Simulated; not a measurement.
# PtV3, a composed functional: a self-consistent calculation at fixed positions

Program: an electronic-structure code (development build), plane waves with its own PAW datasets. The cell is strained, with displaced atoms. It was generated, and needn't be a real material.

## Input

Lengths are in Å, energies in eV and positions fractional. Keys for the starting density, mixing and convergence are left out.

```yaml
crystal:
  lattice:
    - [3.874834, 0.024198, -0.091637]
    - [0.024198, 3.953428, 0.003335]
    - [-0.091637, 0.003335, 3.962409]
  atoms:
    - { symbol: Pt, position: [0.003432, 0.015729, 0.994851] }
    - { symbol: V, position: [0.008554, 0.503653, 0.501467] }
    - { symbol: V, position: [0.505818, 0.006973, 0.491005] }
    - { symbol: V, position: [0.495849, 0.493961, 0.00362] }
kpoints:
  mp_grid: { grid: [3, 3, 3], shift: [0, 0, 0] }
magnetization:
  spin_polarized: false
scf:
  occupations: { method: gaussian, width: 0.0458 }
hamiltonian:
  pseudopotentials: { kind: paw }
  xc: { exchange: pbesol, correlation: pbesol, exx: { coeff: 0.259 } }
basis:
  ecutwfc: 420
```

## Result

The hybrid ran on the mesh above. Its free energy and density were then corrected to a 5×5×5 mesh, by adding the change that a PBEsol run showed between the two meshes.

- Free energy: -21099.3756 eV per cell, -5274.8439 eV per atom (its zero depends on the PAW datasets)
- Valence electrons: 57
- k-points at the start of the run: 14
- Spin: not polarised

Electrons near each atom are the smooth valence density's integral over a sphere (radii in Å: Pt 1.40, V 1.40). The spheres may overlap, only waves up to 11 Å⁻¹ are summed, and the values aren't ionic charges.

| Atom | Electrons |
|---|---|
| Pt 1 | 17.17 |
| V 2 | 12.15 |
| V 3 | 12.16 |
| V 4 | 12.16 |

Long-wave Fourier components of the smooth valence density, as its integral over the cell times exp(-iG·r), in electrons:

| h k l | d, Å | Re | Im |
|---|---|---|---|
| 0 0 1 | 3.959 | 3.47 | -0.26 |
| 0 1 0 | 3.953 | 3.41 | -1.91 |
| 1 0 0 | 3.872 | 3.41 | -0.72 |
| 1 0 -1 | 2.835 | 2.29 | -1.33 |
| 0 1 1 | 2.800 | 2.31 | -1.15 |
| 0 1 -1 | 2.795 | 2.30 | -1.12 |
| 1 1 0 | 2.783 | 2.25 | 0.53 |
| 1 -1 0 | 2.749 | 2.25 | 0.87 |
| 1 0 1 | 2.705 | 2.31 | 0.73 |
| 1 1 -1 | 2.312 | 27.5 | -1.98 |
| 1 -1 -1 | 2.296 | 27.4 | -0.03 |
| 1 1 1 | 2.243 | 26.5 | -1.11 |
| 1 -1 1 | 2.222 | 26.2 | 0.75 |
| 0 0 2 | 1.980 | 22.7 | 0.69 |

This state isn't known to be the ground state.
